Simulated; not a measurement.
# Hg4Ca10, RPBE: a self-consistent calculation at fixed positions

Program: an electronic-structure code (development build), plane waves with its own PAW datasets. The cell is a slab in vacuum. It was generated, and needn't be a real material.

## Input

Lengths are in Å, energies in eV and positions fractional. Keys for the starting density, mixing and convergence are left out.

```yaml
crystal:
  lattice:
    - [7.149112, 0.0, 0.0]
    - [0.106185, -8.202572, 0.0]
    - [0.0, 0.0, 23.97564301]
  atoms:
    - { symbol: Hg, position: [0.924925, 0.019534, 0.64547353] }
    - { symbol: Hg, position: [0.942845, 0.630707, 0.48515197] }
    - { symbol: Hg, position: [0.346544, 0.127348, 0.48040388] }
    - { symbol: Hg, position: [0.338072, 0.517005, 0.64104218] }
    - { symbol: Ca, position: [0.221924, 0.827643, 0.56605608] }
    - { symbol: Ca, position: [0.051178, 0.315494, 0.56418498] }
    - { symbol: Ca, position: [0.743082, 0.689843, 0.3571913] }
    - { symbol: Ca, position: [0.227491, 0.857758, 0.39874216] }
    - { symbol: Ca, position: [0.07965, 0.338619, 0.40063282] }
    - { symbol: Ca, position: [0.580335, 0.200825, 0.35452647] }
    - { symbol: Ca, position: [0.742547, 0.674409, 0.63550939] }
    - { symbol: Ca, position: [0.750064, 0.969542, 0.49744013] }
    - { symbol: Ca, position: [0.518534, 0.476135, 0.49816013] }
    - { symbol: Ca, position: [0.510113, 0.163528, 0.63026325] }
kpoints:
  mp_grid: { grid: [3, 3, 1], shift: [0.0, 0.0, 0.0] }
magnetization:
  spin_polarized: false
scf:
  occupations: { method: fermi_dirac, width: 0.0119 }
  lower_state_search: "off"
hamiltonian:
  pseudopotentials: { kind: paw }
  xc: rpbe
efield:
  axis: 3
  dipole_correction: true
basis:
  ecutwfc: 420
```

## Result

- Free energy: -73524.9119 eV per cell, -5251.7794 eV per atom (its zero depends on the PAW datasets)
- Energy extrapolated to zero smearing: -73524.9064 eV per cell
- Valence electrons: 180
- k-points at the start of the run: 5
- Spin: not polarised

Electrons near each atom are the smooth valence density's integral over a sphere (radii in Å: Hg 1.40, Ca 1.40). The spheres may overlap, only waves up to 11 Å⁻¹ are summed, and the values aren't ionic charges.

| Atom | Electrons |
|---|---|
| Hg 1 | 18.55 |
| Hg 2 | 18.59 |
| Hg 3 | 18.62 |
| Hg 4 | 18.56 |
| Ca 5 | 8.34 |
| Ca 6 | 8.34 |
| Ca 7 | 8.26 |
| Ca 8 | 8.29 |
| Ca 9 | 8.29 |
| Ca 10 | 8.26 |
| Ca 11 | 8.29 |
| Ca 12 | 8.31 |
| Ca 13 | 8.29 |
| Ca 14 | 8.30 |

Long-wave Fourier components of the smooth valence density, as its integral over the cell times exp(-iG·r), in electrons:

| h k l | d, Å | Re | Im |
|---|---|---|---|
| 0 0 1 | 23.976 | -143 | 21.9 |
| 0 0 2 | 11.988 | 60.5 | -25.1 |
| 0 1 0 | 8.203 | 1.65 | -0.50 |
| 0 0 3 | 7.992 | 10.4 | 6.31 |
| 0 1 1 | 7.761 | -2.02 | 0.63 |
| 0 1 -1 | 7.761 | -0.05 | 0.02 |
| 1 0 0 | 7.149 | 6.50 | -8.38 |
| 1 0 1 | 6.851 | -2.46 | 13.8 |
| 1 0 -1 | 6.851 | -11.6 | 6.54 |
| 0 1 2 | 6.769 | 1.07 | 0.45 |
| 0 1 -2 | 6.769 | -1.41 | -0.28 |
| 1 0 2 | 6.140 | 3.08 | -15.8 |
| 1 0 -2 | 6.140 | 12.0 | -9.30 |
| 0 0 4 | 5.994 | -28.3 | 20.1 |

This state isn't known to be the ground state.
